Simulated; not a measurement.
# Pd8S8, a composed functional: a self-consistent calculation at fixed positions

Program: an electronic-structure code (development build), plane waves with its own PAW datasets. The cell is disordered. It was generated, and needn't be a real material.

## Input

Lengths are in Å, energies in eV and positions fractional. Keys for the starting density, mixing and convergence are left out.

```yaml
crystal:
  lattice:
    - [7.709363, -0.353646, -0.426488]
    - [-0.047511, 6.87517, 0.116964]
    - [0.414659, -0.258756, 5.63507]
  atoms:
    - { symbol: Pd, position: [0.624457, 0.811056, 0.971232] }
    - { symbol: Pd, position: [0.93269, 0.913493, 0.585305] }
    - { symbol: Pd, position: [0.072439, 0.281932, 0.385062] }
    - { symbol: Pd, position: [0.299841, 0.203828, 0.767288] }
    - { symbol: Pd, position: [0.417191, 0.14067, 0.286114] }
    - { symbol: Pd, position: [0.114049, 0.588724, 0.745308] }
    - { symbol: Pd, position: [0.361368, 0.516969, 0.10872] }
    - { symbol: Pd, position: [0.940232, 0.240427, 0.910166] }
    - { symbol: S, position: [0.862961, 0.577251, 0.116381] }
    - { symbol: S, position: [0.300961, 0.794141, 0.432798] }
    - { symbol: S, position: [0.62165, 0.098329, 0.667014] }
    - { symbol: S, position: [0.660846, 0.702501, 0.415629] }
    - { symbol: S, position: [0.756248, 0.104185, 0.274394] }
    - { symbol: S, position: [0.286039, 0.869805, 0.988154] }
    - { symbol: S, position: [0.713294, 0.443914, 0.68628] }
    - { symbol: S, position: [0.989351, 0.908342, 0.120118] }
kpoints:
  mp_grid: { grid: [3, 3, 3], shift: [0.5, 0.0, 0.0] }
magnetization:
  spin_polarized: false
scf:
  occupations: { method: fermi_dirac }
  lower_state_search: "off"
hamiltonian:
  pseudopotentials: { kind: paw }
  xc:
    exchange: { pbe: { weight: 1.0, kappa: 1.295, mu: 0.108 } }
    correlation: lda
basis:
  ecutwfc: 420
```

## Result

- Free energy: -62672.2041 eV per cell, -3917.0128 eV per atom (its zero depends on the PAW datasets)
- Energy extrapolated to zero smearing: -62671.9844 eV per cell
- Valence electrons: 192
- k-points at the start of the run: 14
- Spin: not polarised

Electrons near each atom are the smooth valence density's integral over a sphere (radii in Å: Pd 1.40, S 1.32). The spheres may overlap, only waves up to 11 Å⁻¹ are summed, and the values aren't ionic charges.

| Atom | Electrons |
|---|---|
| Pd 1 | 17.09 |
| Pd 2 | 17.08 |
| Pd 3 | 17.02 |
| Pd 4 | 17.05 |
| Pd 5 | 17.09 |
| Pd 6 | 17.07 |
| Pd 7 | 17.03 |
| Pd 8 | 17.15 |
| S 9 | 5.13 |
| S 10 | 5.06 |
| S 11 | 5.16 |
| S 12 | 5.11 |
| S 13 | 5.22 |
| S 14 | 5.18 |
| S 15 | 5.06 |
| S 16 | 5.18 |

Long-wave Fourier components of the smooth valence density, as its integral over the cell times exp(-iG·r), in electrons:

| h k l | d, Å | Re | Im |
|---|---|---|---|
| 1 0 0 | 7.717 | 14.4 | -18.0 |
| 0 1 0 | 6.864 | 9.16 | -16.0 |
| 0 0 1 | 5.653 | 11.6 | 8.49 |
| 1 -1 0 | 5.269 | 15.2 | 25.7 |
| 1 1 0 | 4.999 | -24.1 | 7.05 |
| 1 0 1 | 4.601 | -18.8 | 23.6 |
| 1 0 -1 | 4.520 | -14.4 | -20.2 |
| 0 1 -1 | 4.425 | -8.24 | 9.98 |
| 0 1 1 | 4.304 | -17.7 | 6.55 |
| 1 -1 1 | 3.922 | -0.60 | 14.9 |
| 2 0 0 | 3.858 | 11.7 | 14.4 |
| 1 -1 -1 | 3.790 | -6.12 | 24.7 |
| 1 1 -1 | 3.760 | 8.17 | -8.80 |
| 1 1 1 | 3.729 | -5.53 | -12.0 |

This state isn't known to be the ground state.
